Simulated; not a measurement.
# HBr, PBEsol: a self-consistent calculation at fixed positions

Program: an electronic-structure code (development build), plane waves with its own PAW datasets. The cell matches entry 1010386 of the Crystallography Open Database, at 1.012 times its volume per atom.

## Input

Lengths are in Å, energies in eV and positions fractional. Keys for the starting density, mixing and convergence are left out.

```yaml
crystal:
  lattice:
    - [-2.788709, 2.831381, 0.0]
    - [2.788709, 0.0, 3.043734]
    - [2.788709, 2.831381, 0.0]
  atoms:
    - { symbol: H, position: [0.0, 0.0, 0.0] }
    - { symbol: Br, position: [0.5, 0.0, 0.5] }
kpoints:
  mp_grid: { grid: [5, 6, 5], shift: [0.5, 0.0, 0.5] }
magnetization:
  spin_polarized: false
scf:
  occupations: { method: methfessel_paxton, width: 0.1125 }
  lower_state_search: "off"
hamiltonian:
  pseudopotentials: { kind: paw }
  xc: pbesol
basis:
  ecutwfc: 420
```

## Result

- Free energy: -2749.7687 eV per cell, -1374.8843 eV per atom (its zero depends on the PAW datasets)
- Energy extrapolated to zero smearing: -2749.7691 eV per cell
- Valence electrons: 8
- k-points at the start of the run: 48
- Spin: not polarised

Electrons near each atom are the smooth valence density's integral over a sphere (radii in Å: H 0.66, Br 1.40). The spheres may overlap, only waves up to 11 Å⁻¹ are summed, and the values aren't ionic charges.

| Atom | Electrons |
|---|---|
| H 1 | 0.31 |
| Br 2 | 5.77 |

Long-wave Fourier components of the smooth valence density, as its integral over the cell times exp(-iG·r), in electrons:

| h k l | d, Å | Re | Im |
|---|---|---|---|
| 1 0 0 | 3.328 | -2.82 | 0.00 |
| 1 -1 0 | 3.328 | -2.82 | 0.00 |
| 0 0 1 | 3.328 | -2.82 | 0.00 |
| 0 1 1 | 3.328 | -2.82 | 0.00 |
| 0 1 0 | 3.044 | 3.26 | 0.00 |
| 1 0 1 | 2.831 | 2.87 | 0.00 |
| 1 -1 -1 | 2.789 | 2.79 | 0.00 |
| 1 1 1 | 2.073 | 1.14 | 0.00 |
| 1 -1 1 | 2.073 | 1.14 | 0.00 |
| 1 0 -1 | 2.056 | 1.10 | 0.00 |
| 1 -2 -1 | 2.056 | 1.10 | 0.00 |
| 2 -1 0 | 1.987 | 0.95 | 0.00 |
| 0 1 2 | 1.987 | 0.95 | 0.00 |
| 0 1 -1 | 1.807 | -0.17 | 0.00 |

This state isn't known to be the ground state.
